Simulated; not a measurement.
# GaHGeCa, PBE: a self-consistent calculation at fixed positions

Program: an electronic-structure code (development build), plane waves with its own PAW datasets. The cell is strained, with displaced atoms. It was generated, and needn't be a real material.

## Input

Lengths are in Å, energies in eV and positions fractional. Keys for the starting density, mixing and convergence are left out.

```yaml
crystal:
  lattice:
    - [2.091466, 3.515697, -0.0422]
    - [-2.004654, 3.465576, -0.004305]
    - [-0.043817, -0.031045, 4.86011]
  atoms:
    - { symbol: Ga, position: [0.658832, 0.64561, 0.569418] }
    - { symbol: H, position: [0.662675, 0.674724, 0.933354] }
    - { symbol: Ge, position: [0.340778, 0.342134, 0.443423] }
    - { symbol: Ca, position: [0.008991, 0.964095, 0.016782] }
kpoints:
  mp_grid: { grid: [5, 5, 4], shift: [0.5, 0.5, 0.0] }
magnetization:
  spin_polarized: false
scf:
  occupations: { method: fermi_dirac }
  lower_state_search: "off"
hamiltonian:
  pseudopotentials: { kind: paw }
  xc: pbe
basis:
  ecutwfc: 420
```

## Result

- Free energy: -9912.2197 eV per cell, -2478.0549 eV per atom (its zero depends on the PAW datasets)
- Energy extrapolated to zero smearing: -9912.2187 eV per cell
- Valence electrons: 38
- k-points at the start of the run: 51
- Spin: not polarised

Electrons near each atom are the smooth valence density's integral over a sphere (radii in Å: Ga 1.40, H 0.66, Ge 1.40, Ca 1.40). The spheres may overlap, only waves up to 11 Å⁻¹ are summed, and the values aren't ionic charges.

| Atom | Electrons |
|---|---|
| Ga 1 | 12.33 |
| H 2 | 0.67 |
| Ge 3 | 13.17 |
| Ca 4 | 8.44 |

Long-wave Fourier components of the smooth valence density, as its integral over the cell times exp(-iG·r), in electrons:

| h k l | d, Å | Re | Im |
|---|---|---|---|
| 0 0 1 | 4.859 | -12.9 | 0.05 |
| 1 0 0 | 3.570 | -5.22 | -0.36 |
| 0 1 0 | 3.495 | -6.04 | 1.04 |
| 1 1 0 | 3.490 | -1.88 | 0.82 |
| 1 0 -1 | 2.908 | 20.5 | 1.92 |
| 1 1 -1 | 2.852 | 4.34 | 0.45 |
| 0 1 1 | 2.849 | 8.77 | 1.66 |
| 1 0 1 | 2.847 | 7.88 | -0.01 |
| 0 1 -1 | 2.825 | 20.3 | 3.91 |
| 1 1 1 | 2.817 | 17.9 | -0.74 |
| 0 0 2 | 2.430 | 16.4 | -1.16 |
| 1 -1 0 | 2.047 | 18.4 | -1.51 |
| 2 1 0 | 2.044 | 18.3 | 0.92 |
| 1 0 -2 | 2.030 | -10.2 | -0.14 |

This state isn't known to be the ground state.
